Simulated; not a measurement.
# NaH2, a composed functional: a self-consistent calculation at fixed positions

Program: an electronic-structure code (development build), plane waves with its own PAW datasets. The cell is a crystal's, with a point defect. It was generated, and needn't be a real material.

## Input

Lengths are in Å, energies in eV and positions fractional. Keys for the starting density, mixing and convergence are left out.

```yaml
crystal:
  lattice:
    - [-2.468721, 4.64516, 2.419687]
    - [2.621487, 0.00353, 2.565392]
    - [2.551122, 2.326833, 0.073895]
  atoms:
    - { symbol: Na, position: [0.016322, 0.086067, 0.893787] }
    - { symbol: H, position: [0.213212, 0.695066, 0.530187] }
    - { symbol: H, position: [0.755683, 0.235869, 0.446226] }
kpoints:
  mp_grid: { grid: [3, 6, 6], shift: [0.0, 0.0, 0.0] }
magnetization:
  spin_polarized: false
scf:
  occupations: { method: fermi_dirac, width: 0.0483 }
  lower_state_search: "off"
hamiltonian:
  pseudopotentials: { kind: paw }
  xc: { exchange: { pbe: 0.84, rpbe: 0.16 }, correlation: pbesol }
basis:
  ecutwfc: 420
```

## Result

- Free energy: -1518.1630 eV per cell, -506.0543 eV per atom (its zero depends on the PAW datasets)
- Energy extrapolated to zero smearing: -1518.1478 eV per cell
- Valence electrons: 11
- k-points at the start of the run: 56
- Spin: not polarised

Electrons near each atom are the smooth valence density's integral over a sphere (radii in Å: Na 1.40, H 0.66). The spheres may overlap, only waves up to 11 Å⁻¹ are summed, and the values aren't ionic charges.

| Atom | Electrons |
|---|---|
| Na 1 | 8.28 |
| H 2 | 0.55 |
| H 3 | 0.51 |

Long-wave Fourier components of the smooth valence density, as its integral over the cell times exp(-iG·r), in electrons:

| h k l | d, Å | Re | Im |
|---|---|---|---|
| 1 0 0 | 5.546 | 8.11 | -0.81 |
| 0 1 1 | 3.087 | 6.48 | 0.74 |
| 0 1 0 | 3.034 | 5.52 | -3.43 |
| 1 1 1 | 2.882 | 5.31 | -0.35 |
| 1 -1 0 | 2.876 | 4.61 | 2.94 |
| 1 0 1 | 2.829 | 5.61 | 3.55 |
| 0 0 1 | 2.777 | 3.85 | 3.92 |
| 2 0 0 | 2.773 | 5.18 | -1.56 |
| 1 -1 -1 | 2.545 | 7.10 | -1.61 |
| 1 1 0 | 2.489 | 5.90 | -3.34 |
| 2 0 1 | 2.324 | 6.24 | 2.90 |
| 2 -1 0 | 2.247 | 5.26 | 1.94 |
| 1 0 -1 | 2.239 | 3.73 | -4.00 |
| 2 1 1 | 2.231 | 5.55 | -0.52 |

This state isn't known to be the ground state.
